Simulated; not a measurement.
# Ti2Te2, a composed functional: a self-consistent calculation at fixed positions

Program: an electronic-structure code (development build), plane waves with its own PAW datasets. The cell is a known structure type with other elements put in, at an estimated volume. It was generated, and needn't be a real material.

## Input

Lengths are in Å, energies in eV and positions fractional. Keys for the starting density, mixing and convergence are left out.

```yaml
crystal:
  lattice:
    - [3.884485, 0.0, 0.0]
    - [-1.942242, 3.364066, 0.0]
    - [0.0, 0.0, 5.776638]
  atoms:
    - { symbol: Ti, position: [0.0, 0.0, 0.0], spin: 1.0 }
    - { symbol: Ti, position: [0.0, 0.0, 0.5], spin: 1.0 }
    - { symbol: Te, position: [0.33333, 0.66667, 0.25], spin: 0.0 }
    - { symbol: Te, position: [0.66666, 0.33333, 0.75], spin: 0.0 }
kpoints:
  mp_grid: { grid: [3, 3, 2], shift: [0, 0, 0] }
magnetization:
  spin_polarized: true
scf:
  occupations: { method: fermi_dirac }
hamiltonian:
  pseudopotentials: { kind: paw }
  xc: { preset: r2scan0, exx: 0.077 }
basis:
  ecutwfc: 500
```

## Result

The hybrid ran on the mesh above. Its free energy and density were then corrected to a 5×5×3 mesh, by adding the change that an r2SCAN run showed between the two meshes.

- Free energy: -18999.2513 eV per cell, -4749.8128 eV per atom (its zero depends on the PAW datasets)
- Valence electrons: 56
- Spin: collinear
- Total spin moment of the cell: about 1.9 μB

Electrons near each atom are the smooth valence density's integral over a sphere (radii in Å: Ti 1.40, Te 1.40). The spheres may overlap, only waves up to 11 Å⁻¹ are summed, and the values aren't ionic charges. The spin moments are the program's own, from other spheres that don't overlap.

| Atom | Electrons | Spin moment, μB |
|---|---|---|
| Ti 1 | 11.24 | 0.56 |
| Ti 2 | 11.24 | 0.56 |
| Te 3 | 14.53 | -0.02 |
| Te 4 | 14.53 | -0.02 |

Long-wave Fourier components of the smooth valence density, as its integral over the cell times exp(-iG·r), in electrons:

| h k l | d, Å | Re | Im |
|---|---|---|---|
| 0 1 0 | 3.364 | 5.70 | 0.00 |
| 1 0 0 | 3.364 | 5.70 | 0.00 |
| 1 -1 0 | 3.364 | 5.72 | 0.00 |
| 0 1 1 | 2.907 | 15.9 | 0.00 |
| 0 1 -1 | 2.907 | -15.9 | 0.00 |
| 1 0 1 | 2.907 | -15.9 | 0.00 |
| 1 0 -1 | 2.907 | 15.9 | 0.00 |
| 1 -1 1 | 2.907 | 15.8 | 0.00 |
| 1 -1 -1 | 2.907 | -15.8 | 0.00 |
| 0 0 2 | 2.888 | -4.16 | 0.00 |
| 0 1 2 | 2.191 | 17.4 | 0.00 |
| 0 1 -2 | 2.191 | 17.4 | 0.00 |
| 1 0 2 | 2.191 | 17.4 | 0.00 |
| 1 0 -2 | 2.191 | 17.4 | 0.00 |

This state isn't known to be the ground state.
